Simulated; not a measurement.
# B, LDA: a self-consistent calculation at fixed positions

Program: an electronic-structure code (development build), plane waves with its own PAW datasets. The cell is a known structure type with other elements put in, then strained and with its atoms displaced. It was generated, and needn't be a real material.

## Input

Lengths are in Å, energies in eV and positions fractional. Keys for the starting density, mixing and convergence are left out.

```yaml
crystal:
  lattice:
    - [-1.356812, 1.360458, 1.356784]
    - [1.356801, -1.361995, 1.35831]
    - [1.357845, 1.363028, -1.358322]
  atoms:
    - { symbol: B, position: [0.906613, 0.929012, 0.904802] }
kpoints:
  mp_grid: { grid: [9, 9, 9], shift: [0.0, 0.0, 0.0] }
magnetization:
  spin_polarized: false
scf:
  occupations: { method: fermi_dirac, width: 0.1237 }
  lower_state_search: "off"
hamiltonian:
  pseudopotentials: { kind: paw }
  xc: lda
basis:
  ecutwfc: 420
```

## Result

- Free energy: -147.2001 eV per cell, -147.2001 eV per atom (its zero depends on the PAW datasets)
- Energy extrapolated to zero smearing: -147.1899 eV per cell
- Valence electrons: 3
- k-points at the start of the run: 365
- Spin: not polarised

Electrons near each atom are the smooth valence density's integral over a sphere (radii in Å: B 1.15). The spheres may overlap, only waves up to 11 Å⁻¹ are summed, and the values aren't ionic charges.

| Atom | Electrons |
|---|---|
| B 1 | 2.25 |

Long-wave Fourier components of the smooth valence density, as its integral over the cell times exp(-iG·r), in electrons:

| h k l | d, Å | Re | Im |
|---|---|---|---|
| 0 1 -1 | 1.924 | 0.30 | -0.05 |
| 0 0 1 | 1.923 | 0.25 | 0.17 |
| 1 -1 0 | 1.922 | 0.30 | 0.04 |
| 1 0 0 | 1.922 | 0.25 | 0.17 |
| 1 0 -1 | 1.920 | 0.30 | 0.00 |
| 0 1 0 | 1.920 | 0.27 | 0.13 |
| 0 1 -2 | 1.111 | -0.03 | 0.02 |
| 1 -2 1 | 1.111 | -0.04 | -0.01 |
| 1 0 1 | 1.111 | -0.01 | -0.03 |
| 2 -1 0 | 1.110 | -0.03 | -0.02 |
| 1 1 -2 | 1.109 | -0.04 | 0.01 |
| 1 0 -2 | 1.109 | -0.03 | 0.02 |
| 0 2 -1 | 1.109 | -0.03 | -0.01 |
| 0 1 1 | 1.109 | -0.02 | -0.03 |

This state isn't known to be the ground state.
